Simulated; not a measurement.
# CrFe, PBE: a self-consistent calculation at fixed positions

Program: an electronic-structure code (development build), plane waves with its own PAW datasets. The cell is a known structure type with other elements put in, at an estimated volume, with no exact symmetry. It was generated, and needn't be a real material.

## Input

Lengths are in Å, energies in eV and positions fractional. Keys for the starting density, mixing and convergence are left out.

```yaml
crystal:
  lattice:
    - [2.59332858, 0.11152283, 0.12372904]
    - [-1.30576421, 2.19344547, -0.12266299]
    - [-0.05630699, -0.11608442, 3.91812592]
  atoms:
    - { symbol: Cr, position: [0.343843632, 0.624820947, 0.259806268], spin: 2.97, spin_axis: [0.0, 0.0, 1.0] }
    - { symbol: Fe, position: [0.631523314, 0.312504867, 0.739608113], spin: 3.96, spin_axis: [0.99473, 0.0, -0.10249] }
kpoints:
  mp_grid: { grid: [8, 8, 5], shift: [0.5, 0.5, 0.5] }
magnetization:
  noncollinear: true
  spin_orbit: false
scf:
  occupations: { method: fermi_dirac, width: 0.0352 }
hamiltonian:
  pseudopotentials: { kind: paw }
  xc: pbe
basis:
  ecutwfc: 420
```

## Result

The moments were held by a constraint that the input above leaves out: spin_locking {"lock_directions": true}.

- Free energy: -7857.7231 eV per cell, -3928.8616 eV per atom (its zero depends on the PAW datasets)
- Energy extrapolated to zero smearing: -7857.7163 eV per cell
- Valence electrons: 30
- k-points at the start of the run: 160
- Spin: spinor wavefunctions
- Total spin moment of the cell: about (0.4, 0.0, 0.0) μB

Electrons near each atom are the smooth valence density's integral over a sphere (radii in Å: Cr 1.40, Fe 1.40). The spheres may overlap, only waves up to 11 Å⁻¹ are summed, and the values aren't ionic charges. The spin moments are the program's own, under a smooth weight round each atom that overlaps its neighbours', so an atom can show some of a neighbour's spin and they needn't add up to the total.

| Atom | Electrons | Spin moment (x, y, z), μB |
|---|---|---|
| Cr 1 | 13.95 | 0.01, 0.00, 0.00 |
| Fe 2 | 16.22 | 0.34, 0.00, -0.04 |

Long-wave Fourier components of the smooth valence density, as its integral over the cell times exp(-iG·r), in electrons:

| h k l | d, Å | Re | Im |
|---|---|---|---|
| 0 0 1 | 3.912 | -1.53 | 2.08 |
| 1 0 0 | 2.286 | -10.6 | 0.70 |
| 0 1 0 | 2.245 | -8.79 | -3.39 |
| 1 -1 0 | 2.209 | -5.24 | -1.21 |
| 0 1 -1 | 1.997 | -11.8 | -1.22 |
| 1 0 1 | 1.974 | -10.8 | -2.05 |
| 1 0 -1 | 1.973 | 12.0 | 1.92 |
| 1 -1 1 | 1.973 | 14.1 | -2.11 |
| 0 0 2 | 1.956 | -14.4 | -0.28 |
| 0 1 1 | 1.900 | 12.1 | 1.55 |
| 1 -1 -1 | 1.878 | -12.7 | 2.19 |
| 0 1 -2 | 1.519 | 6.58 | 2.39 |
| 1 -1 2 | 1.508 | 2.13 | 1.17 |
| 1 0 2 | 1.487 | 7.31 | -0.40 |
